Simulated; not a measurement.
# BBi3La, a composed functional: a self-consistent calculation at fixed positions

Program: an electronic-structure code (development build), plane waves with its own PAW datasets. The cell is a known structure type with other elements put in, then strained and with its atoms displaced. It was generated, and needn't be a real material.

## Input

Lengths are in Å, energies in eV and positions fractional. Keys for the starting density, mixing and convergence are left out.

```yaml
crystal:
  lattice:
    - [5.063299, -3.3e-05, -0.002835]
    - [-3.3e-05, 5.073185, -0.003151]
    - [-0.002835, -0.003151, 5.058696]
  atoms:
    - { symbol: B, position: [0.46184, 0.53717, 0.539812] }
    - { symbol: Bi, position: [0.931712, 0.487623, 0.51973] }
    - { symbol: Bi, position: [0.475106, 0.967897, 0.470302] }
    - { symbol: Bi, position: [0.474086, 0.469562, 0.981263] }
    - { symbol: La, position: [0.028374, 0.013921, 0.936394] }
kpoints:
  mp_grid: { grid: [4, 4, 4], shift: [0.0, 0.0, 0.5] }
magnetization:
  spin_polarized: false
scf:
  occupations: { method: fermi_dirac, width: 0.1421 }
  lower_state_search: "off"
hamiltonian:
  pseudopotentials: { kind: paw }
  xc:
    exchange: { pbe: { weight: 1.0, kappa: 1.136, mu: 0.1682 } }
    correlation: lyp
basis:
  ecutwfc: 420
```

## Result

- Free energy: -43236.0660 eV per cell, -8647.2132 eV per atom (its zero depends on the PAW datasets)
- Energy extrapolated to zero smearing: -43235.9383 eV per cell
- Valence electrons: 59
- k-points at the start of the run: 32
- Spin: not polarised

Electrons near each atom are the smooth valence density's integral over a sphere (radii in Å: B 1.15, Bi 1.40, La 1.40). The spheres may overlap, only waves up to 11 Å⁻¹ are summed, and the values aren't ionic charges.

| Atom | Electrons |
|---|---|
| B 1 | 2.77 |
| Bi 2 | 12.96 |
| Bi 3 | 13.02 |
| Bi 4 | 13.00 |
| La 5 | 8.24 |

Long-wave Fourier components of the smooth valence density, as its integral over the cell times exp(-iG·r), in electrons:

| h k l | d, Å | Re | Im |
|---|---|---|---|
| 0 1 0 | 5.073 | -6.61 | -0.95 |
| 1 0 0 | 5.063 | -7.47 | -0.73 |
| 0 0 1 | 5.059 | -6.95 | 4.08 |
| 0 1 -1 | 3.584 | -3.28 | -1.41 |
| 1 -1 0 | 3.584 | -2.11 | -2.75 |
| 1 1 0 | 3.584 | -1.48 | -5.97 |
| 1 0 -1 | 3.581 | -2.13 | -7.70 |
| 0 1 1 | 3.580 | -1.81 | -6.06 |
| 1 0 1 | 3.577 | -2.35 | -1.11 |
| 1 1 -1 | 2.927 | 22.9 | 4.91 |
| 1 -1 1 | 2.924 | 25.0 | 4.36 |
| 1 -1 -1 | 2.924 | 24.2 | -2.10 |
| 1 1 1 | 2.922 | 22.9 | 11.2 |
| 0 2 0 | 2.537 | 21.9 | 4.89 |

This state isn't known to be the ground state.
